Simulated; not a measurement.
# Co6Pt2Te6, r2SCAN +U: a self-consistent calculation at fixed positions

Program: an electronic-structure code (development build), plane waves with its own PAW datasets. The cell is a known structure type with other elements put in, then strained and with its atoms displaced. It was generated, and needn't be a real material.

## Input

Lengths are in Å, energies in eV and positions fractional. Keys for the starting density, mixing and convergence are left out.

```yaml
crystal:
  lattice:
    - [9.191567, 0.157517, 0.029859]
    - [-4.45937, 8.160453, -0.097712]
    - [0.013486, -0.043173, 4.039633]
  atoms:
    - { symbol: Co, position: [0.176961, 0.154868, 0.237886] }
    - { symbol: Co, position: [0.015383, 0.167861, 0.740047] }
    - { symbol: Co, position: [0.864305, 0.026823, 0.249936] }
    - { symbol: Co, position: [0.821951, 0.835369, 0.765513] }
    - { symbol: Co, position: [0.976383, 0.829249, 0.263961] }
    - { symbol: Co, position: [0.146194, 0.975999, 0.734459] }
    - { symbol: Pt, position: [0.669256, 0.337713, 0.235832] }
    - { symbol: Pt, position: [0.330631, 0.656394, 0.764272] }
    - { symbol: Te, position: [0.044502, 0.350903, 0.251594] }
    - { symbol: Te, position: [0.695058, 0.050332, 0.755102] }
    - { symbol: Te, position: [0.649848, 0.690636, 0.233774] }
    - { symbol: Te, position: [0.960761, 0.639889, 0.752389] }
    - { symbol: Te, position: [0.309915, 0.95016, 0.22936] }
    - { symbol: Te, position: [0.365088, 0.31418, 0.736686] }
kpoints:
  mp_grid: { grid: [3, 3, 5], shift: [0.5, 0.5, 0.5] }
magnetization:
  spin_polarized: false
scf:
  occupations: { method: fermi_dirac, width: 0.0371 }
  lower_state_search: "off"
hamiltonian:
  pseudopotentials: { kind: paw }
  xc: r2scan
  hubbard:
    projectors: all-electron-ortho-atomic
    sites: [{ species: Co, l: d, u_eff: 1.28 }]
basis:
  ecutwfc: 500
```

## Result

- Free energy: -97819.2948 eV per cell, -6987.0925 eV per atom (its zero depends on the PAW datasets)
- Energy extrapolated to zero smearing: -97819.2695 eV per cell
- Valence electrons: 234
- k-points at the start of the run: 23
- Spin: not polarised

Electrons near each atom are the smooth valence density's integral over a sphere (radii in Å: Co 1.39, Pt 1.40, Te 1.40). The spheres may overlap, only waves up to 11 Å⁻¹ are summed, and the values aren't ionic charges.

| Atom | Electrons |
|---|---|
| Co 1 | 16.87 |
| Co 2 | 16.91 |
| Co 3 | 16.88 |
| Co 4 | 16.92 |
| Co 5 | 16.88 |
| Co 6 | 16.82 |
| Pt 7 | 16.58 |
| Pt 8 | 16.57 |
| Te 9 | 14.06 |
| Te 10 | 14.02 |
| Te 11 | 14.03 |
| Te 12 | 14.00 |
| Te 13 | 14.01 |
| Te 14 | 13.95 |

Eigenvalues of the Hubbard occupation matrices (for one spin):

- Co 1 3d: 0.71 0.76 0.77 0.85 0.92
- Co 2 3d: 0.72 0.74 0.78 0.83 0.93
- Co 3 3d: 0.71 0.75 0.79 0.84 0.91
- Co 4 3d: 0.71 0.75 0.77 0.86 0.92
- Co 5 3d: 0.71 0.74 0.78 0.84 0.92
- Co 6 3d: 0.72 0.74 0.76 0.85 0.91

Long-wave Fourier components of the smooth valence density, as its integral over the cell times exp(-iG·r), in electrons:

| h k l | d, Å | Re | Im |
|---|---|---|---|
| 0 1 0 | 8.234 | 45.9 | -0.34 |
| 1 0 0 | 8.141 | 50.4 | 0.75 |
| 1 -1 0 | 7.910 | 50.0 | -0.77 |
| 1 1 0 | 4.784 | 13.9 | 0.01 |
| 1 -2 0 | 4.644 | 10.4 | -1.21 |
| 2 -1 0 | 4.594 | 12.6 | 2.90 |
| 0 2 0 | 4.117 | -14.9 | -1.82 |
| 2 0 0 | 4.071 | -12.2 | 2.05 |
| 0 0 1 | 4.039 | 3.50 | 0.04 |
| 2 -2 0 | 3.955 | -11.6 | -0.22 |
| 0 1 -1 | 3.656 | 14.6 | 3.80 |
| 1 0 -1 | 3.624 | -16.5 | 3.03 |
| 1 -1 1 | 3.621 | -16.0 | -0.44 |
| 1 0 1 | 3.612 | 9.45 | 0.77 |

This state isn't known to be the ground state.
